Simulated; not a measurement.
# F6YK2Na, PBE: a self-consistent calculation at fixed positions

Program: an electronic-structure code (development build), plane waves with its own PAW datasets. The cell is a known structure type with other elements put in, at an estimated volume. It was generated, and needn't be a real material.

## Input

Lengths are in Å, energies in eV and positions fractional. Keys for the starting density, mixing and convergence are left out.

```yaml
crystal:
  lattice:
    - [0.0, 4.382766, 4.382766]
    - [4.382766, 0.0, 4.382766]
    - [4.382766, 4.382766, 0.0]
  atoms:
    - { symbol: F, position: [0.75, 0.25, 0.25] }
    - { symbol: F, position: [0.25, 0.75, 0.25] }
    - { symbol: F, position: [0.25, 0.75, 0.75] }
    - { symbol: F, position: [0.75, 0.25, 0.75] }
    - { symbol: F, position: [0.25, 0.25, 0.75] }
    - { symbol: F, position: [0.75, 0.75, 0.25] }
    - { symbol: "Y", position: [0.0, 0.0, 0.0] }
    - { symbol: K, position: [0.25, 0.25, 0.25] }
    - { symbol: K, position: [0.75, 0.75, 0.75] }
    - { symbol: Na, position: [0.5, 0.5, 0.5] }
kpoints:
  mp_grid: { grid: [4, 4, 4], shift: [0.0, 0.0, 0.0] }
magnetization:
  spin_polarized: false
scf:
  occupations: { method: fermi_dirac, width: 0.0649 }
  lower_state_search: "off"
hamiltonian:
  pseudopotentials: { kind: paw }
  xc: pbe
basis:
  ecutwfc: 420
```

## Result

- Free energy: -13277.1498 eV per cell, -1327.7150 eV per atom (its zero depends on the PAW datasets)
- Energy extrapolated to zero smearing: -13277.1498 eV per cell
- Valence electrons: 80
- k-points at the start of the run: 8
- Spin: not polarised

Electrons near each atom are the smooth valence density's integral over a sphere (radii in Å: F 0.96, Y 1.40, K 1.40, Na 1.40). The spheres may overlap, only waves up to 11 Å⁻¹ are summed, and the values aren't ionic charges.

| Atom | Electrons |
|---|---|
| F 1 | 6.71 |
| F 2 | 6.71 |
| F 3 | 6.71 |
| F 4 | 6.71 |
| F 5 | 6.71 |
| F 6 | 6.71 |
| Y 7 | 9.06 |
| K 8 | 7.79 |
| K 9 | 7.79 |
| Na 10 | 8.65 |

Long-wave Fourier components of the smooth valence density, as its integral over the cell times exp(-iG·r), in electrons:

| h k l | d, Å | Re | Im |
|---|---|---|---|
| 0 0 1 | 5.061 | 0.05 | 0.00 |
| 0 1 0 | 5.061 | 0.05 | 0.00 |
| 1 0 0 | 5.061 | 0.05 | 0.00 |
| 1 1 1 | 5.061 | 0.05 | 0.00 |
| 0 1 1 | 4.383 | 14.6 | 0.00 |
| 1 0 1 | 4.383 | 14.6 | 0.00 |
| 1 1 0 | 4.383 | 14.6 | 0.00 |
| 0 1 -1 | 3.099 | 11.3 | 0.00 |
| 1 0 -1 | 3.099 | 11.3 | 0.00 |
| 1 1 2 | 3.099 | 11.3 | 0.00 |
| 1 -1 0 | 3.099 | 11.3 | 0.00 |
| 1 2 1 | 3.099 | 11.3 | 0.00 |
| 2 1 1 | 3.099 | 11.3 | 0.00 |
| 0 1 2 | 2.643 | -1.76 | 0.00 |

This state isn't known to be the ground state.
